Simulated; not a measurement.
# F6CdPd, PBE: a self-consistent calculation at fixed positions

Program: an electronic-structure code (development build), plane waves with its own PAW datasets. The cell is disordered. It was generated, and needn't be a real material.

## Input

Lengths are in Å, energies in eV and positions fractional. Keys for the starting density, mixing and convergence are left out.

```yaml
crystal:
  lattice:
    - [4.686897, 0.200574, 0.01612]
    - [-0.513093, 5.107957, -0.526242]
    - [-1.106525, 1.053902, 4.382877]
  atoms:
    - { symbol: F, position: [0.208743, 0.703775, 0.817069] }
    - { symbol: F, position: [0.82681, 0.594818, 0.592995] }
    - { symbol: F, position: [0.797361, 0.282316, 0.395177] }
    - { symbol: F, position: [0.635303, 0.724821, 0.874663] }
    - { symbol: F, position: [0.475272, 0.600513, 0.22738] }
    - { symbol: F, position: [0.628982, 0.930961, 0.482609] }
    - { symbol: Cd, position: [0.404851, 0.255282, 0.752129] }
    - { symbol: Pd, position: [0.070362, 0.91844, 0.233077] }
kpoints:
  mp_grid: { grid: [4, 4, 4], shift: [0.5, 0.5, 0.5] }
magnetization:
  spin_polarized: false
scf:
  occupations: { method: fermi_dirac }
  lower_state_search: "off"
hamiltonian:
  pseudopotentials: { kind: paw }
  xc: pbe
basis:
  ecutwfc: 420
```

## Result

- Free energy: -20060.3708 eV per cell, -2507.5463 eV per atom (its zero depends on the PAW datasets)
- Energy extrapolated to zero smearing: -20060.2172 eV per cell
- Valence electrons: 80
- k-points at the start of the run: 32
- Spin: not polarised

Electrons near each atom are the smooth valence density's integral over a sphere (radii in Å: F 0.96, Cd 1.40, Pd 1.40). The spheres may overlap, only waves up to 11 Å⁻¹ are summed, and the values aren't ionic charges.

| Atom | Electrons |
|---|---|
| F 1 | 6.51 |
| F 2 | 6.48 |
| F 3 | 6.51 |
| F 4 | 6.50 |
| F 5 | 6.51 |
| F 6 | 6.52 |
| Cd 7 | 18.22 |
| Pd 8 | 16.65 |

Long-wave Fourier components of the smooth valence density, as its integral over the cell times exp(-iG·r), in electrons:

| h k l | d, Å | Re | Im |
|---|---|---|---|
| 0 1 0 | 5.099 | 3.83 | 6.80 |
| 1 0 0 | 4.569 | -8.60 | -1.71 |
| 0 0 1 | 4.476 | -6.75 | 4.60 |
| 0 1 1 | 3.631 | 9.20 | -5.07 |
| 1 0 -1 | 3.619 | -6.39 | 5.73 |
| 1 -1 0 | 3.444 | 12.1 | -14.5 |
| 1 1 0 | 3.363 | 5.86 | 5.57 |
| 1 -1 -1 | 3.159 | 1.17 | 0.91 |
| 0 1 -1 | 3.148 | -10.5 | 17.1 |
| 1 0 1 | 2.896 | 3.26 | -27.9 |
| 1 1 -1 | 2.780 | 18.1 | 25.5 |
| 1 1 1 | 2.606 | -5.63 | -23.7 |
| 0 2 0 | 2.550 | -13.3 | 1.75 |
| 1 -1 1 | 2.438 | 13.1 | 0.11 |

This state isn't known to be the ground state.
